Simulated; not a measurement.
# Ho4Ga8, PBE: a self-consistent calculation at fixed positions

Program: an electronic-structure code (development build), plane waves with its own PAW datasets. The cell is strained, with displaced atoms. It was generated, and needn't be a real material.

## Input

Lengths are in Å, energies in eV and positions fractional. Keys for the starting density, mixing and convergence are left out.

```yaml
crystal:
  lattice:
    - [6.205677, 3.595779, 0.026532]
    - [-2.04473, 3.554506, 0.019884]
    - [4.131602, 0.068533, 7.898183]
  atoms:
    - { symbol: Ho, position: [0.002356, 0.984735, 0.009272] }
    - { symbol: Ho, position: [0.490913, 0.529273, 0.000903] }
    - { symbol: Ho, position: [0.263141, 0.749664, 0.489897] }
    - { symbol: Ho, position: [0.752094, 0.197018, 0.492109] }
    - { symbol: Ga, position: [0.028052, 0.622559, 0.256431] }
    - { symbol: Ga, position: [0.529661, 0.155265, 0.248231] }
    - { symbol: Ga, position: [0.278983, 0.407214, 0.752112] }
    - { symbol: Ga, position: [0.798029, 0.884538, 0.748592] }
    - { symbol: Ga, position: [0.220325, 0.127796, 0.236364] }
    - { symbol: Ga, position: [0.698889, 0.625004, 0.235027] }
    - { symbol: Ga, position: [0.458254, 0.894814, 0.752616] }
    - { symbol: Ga, position: [0.979348, 0.365312, 0.729088] }
kpoints:
  mp_grid: { grid: [3, 5, 3], shift: [0.5, 0.0, 0.5] }
magnetization:
  spin_polarized: false
scf:
  occupations: { method: fermi_dirac }
  lower_state_search: "off"
hamiltonian:
  pseudopotentials: { kind: paw }
  xc: pbe
basis:
  ecutwfc: 420
```

## Result

- Free energy: -75537.6764 eV per cell, -6294.8064 eV per atom (its zero depends on the PAW datasets)
- Energy extrapolated to zero smearing: -75536.3004 eV per cell
- Valence electrons: 188
- k-points at the start of the run: 23
- Spin: not polarised

Electrons near each atom are the smooth valence density's integral over a sphere (radii in Å: Ho 1.40, Ga 1.40). The spheres may overlap, only waves up to 11 Å⁻¹ are summed, and the values aren't ionic charges.

| Atom | Electrons |
|---|---|
| Ho 1 | 19.02 |
| Ho 2 | 19.04 |
| Ho 3 | 19.03 |
| Ho 4 | 19.00 |
| Ga 5 | 12.35 |
| Ga 6 | 12.49 |
| Ga 7 | 12.41 |
| Ga 8 | 12.31 |
| Ga 9 | 12.43 |
| Ga 10 | 12.41 |
| Ga 11 | 12.33 |
| Ga 12 | 12.41 |

Long-wave Fourier components of the smooth valence density, as its integral over the cell times exp(-iG·r), in electrons:

| h k l | d, Å | Re | Im |
|---|---|---|---|
| 0 0 1 | 7.894 | 0.53 | -3.44 |
| 1 0 1 | 6.548 | 0.07 | 0.45 |
| 1 0 0 | 6.512 | -1.12 | -3.48 |
| 1 0 2 | 4.258 | 0.63 | -2.78 |
| 1 0 -1 | 4.228 | -2.38 | -3.57 |
| 0 1 0 | 3.978 | 4.03 | 3.61 |
| 0 1 -1 | 3.959 | -2.87 | 3.09 |
| 0 0 2 | 3.947 | -18.8 | -3.82 |
| 2 0 1 | 3.586 | 23.9 | -2.71 |
| 1 1 0 | 3.564 | 19.7 | 5.12 |
| 1 -1 1 | 3.555 | 16.4 | -8.37 |
| 2 0 2 | 3.274 | -3.15 | -0.01 |
| 1 1 1 | 3.264 | -1.07 | -6.85 |
| 2 0 0 | 3.256 | 2.14 | 4.05 |

This state isn't known to be the ground state.
